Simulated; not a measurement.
# N2Fe4Sn2TiInAu2, r2SCAN: a self-consistent calculation at fixed positions

Program: an electronic-structure code (development build), plane waves with its own PAW datasets. The cell is a stack of two films. It was generated, and needn't be a real material.

## Input

Lengths are in Å, energies in eV and positions fractional. Keys for the starting density, mixing and convergence are left out.

```yaml
crystal:
  lattice:
    - [4.296129, 0.013516, -0.005033]
    - [-2.136359, 3.736446, 0.010084]
    - [-0.012731, 0.022104, 10.90664]
  atoms:
    - { symbol: "N", position: [0.242564, 0.146325, 0.101124] }
    - { symbol: "N", position: [0.589933, 0.84072, 0.377717] }
    - { symbol: Fe, position: [0.932793, 0.484697, 0.032341] }
    - { symbol: Fe, position: [0.266624, 0.137179, 0.314388] }
    - { symbol: Fe, position: [0.578152, 0.795006, 0.173431] }
    - { symbol: Fe, position: [0.944564, 0.483581, 0.444152] }
    - { symbol: Sn, position: [0.920337, 0.485669, 0.245854] }
    - { symbol: Sn, position: [0.23389, 0.171843, 0.510212] }
    - { symbol: Ti, position: [0.293822, 0.24016, 0.817554] }
    - { symbol: In, position: [0.658394, 0.910048, 0.639069] }
    - { symbol: Au, position: [0.969977, 0.603962, 0.722463] }
    - { symbol: Au, position: [0.650254, 0.907055, 0.920085] }
kpoints:
  mp_grid: { grid: [5, 5, 2], shift: [0.5, 0.5, 0.0] }
magnetization:
  spin_polarized: false
scf:
  occupations: { method: cold, width: 0.2044 }
  lower_state_search: "off"
hamiltonian:
  pseudopotentials: { kind: paw }
  xc: r2scan
basis:
  ecutwfc: 500
```

## Result

- Free energy: -65217.2256 eV per cell, -5434.7688 eV per atom (its zero depends on the PAW datasets)
- Energy extrapolated to zero smearing: -65217.2430 eV per cell
- Valence electrons: 165
- k-points at the start of the run: 26
- Spin: not polarised

Electrons near each atom are the smooth valence density's integral over a sphere (radii in Å: N 1.02, Fe 1.40, Sn 1.40, Ti 1.40, In 1.40, Au 1.40). The spheres may overlap, only waves up to 11 Å⁻¹ are summed, and the values aren't ionic charges.

| Atom | Electrons |
|---|---|
| N 1 | 4.37 |
| N 2 | 4.46 |
| Fe 3 | 15.50 |
| Fe 4 | 16.07 |
| Fe 5 | 15.55 |
| Fe 6 | 16.10 |
| Sn 7 | 12.94 |
| Sn 8 | 12.82 |
| Ti 9 | 10.80 |
| In 10 | 11.81 |
| Au 11 | 18.18 |
| Au 12 | 17.99 |

Long-wave Fourier components of the smooth valence density, as its integral over the cell times exp(-iG·r), in electrons:

| h k l | d, Å | Re | Im |
|---|---|---|---|
| 0 0 1 | 10.907 | -1.17 | -8.62 |
| 0 0 2 | 5.453 | -7.65 | 5.58 |
| 0 1 0 | 3.743 | -5.64 | 3.14 |
| 1 0 0 | 3.736 | 15.8 | 9.30 |
| 1 -1 0 | 3.716 | -11.8 | -0.22 |
| 0 0 3 | 3.635 | 1.94 | -3.85 |
| 0 1 1 | 3.545 | -5.54 | 15.6 |
| 0 1 -1 | 3.536 | 7.16 | 7.52 |
| 1 0 -1 | 3.535 | -4.25 | 12.6 |
| 1 0 1 | 3.535 | -15.4 | 16.8 |
| 1 -1 -1 | 3.522 | -2.08 | 12.3 |
| 1 -1 1 | 3.513 | -6.72 | 15.4 |
| 0 1 2 | 3.092 | 15.3 | -3.45 |
| 1 0 -2 | 3.082 | -5.08 | 6.07 |

This state isn't known to be the ground state.
